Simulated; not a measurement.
# Ru3Zr3Ge2Ga, r2SCAN +U: a self-consistent calculation at fixed positions

Program: an electronic-structure code (development build), plane waves with its own PAW datasets. The cell is a crystal's, with a point defect. It was generated, and needn't be a real material.

## Input

Lengths are in Å, energies in eV and positions fractional. Keys for the starting density, mixing and convergence are left out.

```yaml
crystal:
  lattice:
    - [3.514735, 6.041146, 0.00657]
    - [-3.470407, 6.015553, 0.003715]
    - [0.001568, 0.003262, 3.83552]
  atoms:
    - { symbol: Ru, position: [0.248546, 0.737457, 0.005739] }
    - { symbol: Ru, position: [0.751461, 0.995223, 0.000583] }
    - { symbol: Ru, position: [0.002596, 0.241675, 0.009208] }
    - { symbol: Zr, position: [0.571568, 0.421844, 0.486977] }
    - { symbol: Zr, position: [0.428305, 0.000115, 0.487544] }
    - { symbol: Zr, position: [0.015704, 0.569658, 0.50335] }
    - { symbol: Ge, position: [0.993949, 0.994334, 0.520001] }
    - { symbol: Ga, position: [0.345568, 0.324611, 0.987058] }
    - { symbol: Ge, position: [0.664024, 0.674295, 0.984808] }
kpoints:
  mp_grid: { grid: [3, 3, 5], shift: [0.0, 0.5, 0.5] }
magnetization:
  spin_polarized: false
scf:
  occupations: { method: methfessel_paxton, width: 0.0106 }
  lower_state_search: "off"
hamiltonian:
  pseudopotentials: { kind: paw }
  xc: r2scan
  hubbard:
    projectors: all-electron-ortho-atomic
    sites: [{ species: Ru, l: d, u_eff: 3.17 }]
basis:
  ecutwfc: 500
```

## Result

- Free energy: -42650.8423 eV per cell, -4738.9825 eV per atom (its zero depends on the PAW datasets)
- Energy extrapolated to zero smearing: -42650.8423 eV per cell
- Valence electrons: 125
- k-points at the start of the run: 23
- Spin: not polarised

Electrons near each atom are the smooth valence density's integral over a sphere (radii in Å: Ru 1.40, Zr 1.40, Ge 1.40, Ga 1.40). The spheres may overlap, only waves up to 11 Å⁻¹ are summed, and the values aren't ionic charges.

| Atom | Electrons |
|---|---|
| Ru 1 | 15.20 |
| Ru 2 | 15.26 |
| Ru 3 | 15.13 |
| Zr 4 | 9.86 |
| Zr 5 | 9.87 |
| Zr 6 | 9.83 |
| Ge 7 | 13.23 |
| Ga 8 | 12.52 |
| Ge 9 | 13.27 |

Eigenvalues of the Hubbard occupation matrices (for one spin):

- Ru 1 4d: 0.61 0.72 0.79 0.82 0.83
- Ru 2 4d: 0.62 0.72 0.79 0.81 0.83
- Ru 3 4d: 0.60 0.72 0.78 0.82 0.84

Long-wave Fourier components of the smooth valence density, as its integral over the cell times exp(-iG·r), in electrons:

| h k l | d, Å | Re | Im |
|---|---|---|---|
| 1 0 0 | 6.063 | 5.85 | 0.35 |
| 1 1 0 | 6.028 | 7.00 | 2.93 |
| 0 1 0 | 6.025 | 7.43 | 1.05 |
| 0 0 1 | 3.836 | 23.0 | 1.07 |
| 2 1 0 | 3.494 | 13.5 | -9.92 |
| 1 -1 0 | 3.493 | 12.3 | 11.4 |
| 1 2 0 | 3.472 | 9.12 | 9.37 |
| 1 0 1 | 3.244 | -5.44 | 1.72 |
| 1 0 -1 | 3.239 | -4.31 | 0.14 |
| 1 1 1 | 3.239 | -5.25 | -1.03 |
| 0 1 1 | 3.236 | -4.51 | 1.03 |
| 0 1 -1 | 3.235 | -3.02 | 0.49 |
| 1 1 -1 | 3.233 | -3.76 | -0.61 |
| 2 0 0 | 3.032 | 5.01 | -0.82 |

This state isn't known to be the ground state.
